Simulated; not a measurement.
# Rb3Hg3F9, PBEsol: a self-consistent calculation at fixed positions

Program: an electronic-structure code (development build), plane waves with its own PAW datasets. The cell is a slab in vacuum. It was generated, and needn't be a real material.

## Input

Lengths are in Å, energies in eV and positions fractional. Keys for the starting density, mixing and convergence are left out.

```yaml
crystal:
  lattice:
    - [4.435651, 0.0, 0.0]
    - [-0.065977, -6.249847, 0.0]
    - [0.0, 0.0, 21.9896152]
  atoms:
    - { symbol: Rb, position: [0.99978, 0.36235, 0.39063799] }
    - { symbol: Rb, position: [0.01279, 0.856298, 0.53400511] }
    - { symbol: Rb, position: [0.047096, 0.351811, 0.67917125] }
    - { symbol: Hg, position: [0.511648, 0.85678, 0.39524605] }
    - { symbol: Hg, position: [0.514178, 0.357146, 0.53110319] }
    - { symbol: Hg, position: [0.512527, 0.856945, 0.67632605] }
    - { symbol: F, position: [0.501296, 0.127864, 0.32095488] }
    - { symbol: F, position: [0.504286, 0.616515, 0.4676678] }
    - { symbol: F, position: [0.514791, 0.115633, 0.6075444] }
    - { symbol: F, position: [0.004966, 0.876171, 0.39030654] }
    - { symbol: F, position: [0.015494, 0.344656, 0.53550593] }
    - { symbol: F, position: [0.02457, 0.857236, 0.67801166] }
    - { symbol: F, position: [0.499875, 0.636153, 0.32082875] }
    - { symbol: F, position: [0.504681, 0.125402, 0.46085104] }
    - { symbol: F, position: [0.507439, 0.603454, 0.60640534] }
kpoints:
  mp_grid: { grid: [4, 3, 1], shift: [0.5, 0.5, 0.0] }
magnetization:
  spin_polarized: false
scf:
  occupations: { method: fermi_dirac }
hamiltonian:
  pseudopotentials: { kind: paw }
  xc: pbesol
basis:
  ecutwfc: 420
```

## Result

- Free energy: -57859.2346 eV per cell, -3857.2823 eV per atom (its zero depends on the PAW datasets)
- Energy extrapolated to zero smearing: -57859.1305 eV per cell
- Valence electrons: 150
- k-points at the start of the run: 6
- Spin: not polarised

Electrons near each atom are the smooth valence density's integral over a sphere (radii in Å: Rb 1.40, Hg 1.40, F 0.96). The spheres may overlap, only waves up to 11 Å⁻¹ are summed, and the values aren't ionic charges.

| Atom | Electrons |
|---|---|
| Rb 1 | 7.44 |
| Rb 2 | 7.44 |
| Rb 3 | 7.43 |
| Hg 4 | 18.50 |
| Hg 5 | 18.63 |
| Hg 6 | 18.58 |
| F 7 | 6.52 |
| F 8 | 6.69 |
| F 9 | 6.67 |
| F 10 | 6.64 |
| F 11 | 6.67 |
| F 12 | 6.63 |
| F 13 | 6.56 |
| F 14 | 6.68 |
| F 15 | 6.67 |

Long-wave Fourier components of the smooth valence density, as its integral over the cell times exp(-iG·r), in electrons:

| h k l | d, Å | Re | Im |
|---|---|---|---|
| 0 0 1 | 21.990 | -109 | 9.79 |
| 0 0 2 | 10.995 | 25.0 | -4.30 |
| 0 0 3 | 7.330 | 27.9 | -9.80 |
| 0 1 0 | 6.250 | 11.4 | 12.3 |
| 0 1 1 | 6.012 | -4.16 | -1.93 |
| 0 1 -1 | 6.012 | -1.91 | -2.84 |
| 0 0 4 | 5.497 | -20.6 | 12.1 |
| 0 1 2 | 5.433 | -20.9 | -10.7 |
| 0 1 -2 | 5.433 | -6.69 | -23.8 |
| 0 1 3 | 4.756 | 43.9 | 10.3 |
| 0 1 -3 | 4.756 | 2.67 | 45.5 |
| 1 0 0 | 4.435 | -48.4 | 1.06 |
| 0 0 5 | 4.398 | -11.6 | 5.12 |
| 1 0 1 | 4.348 | 36.9 | 2.92 |

This state isn't known to be the ground state.
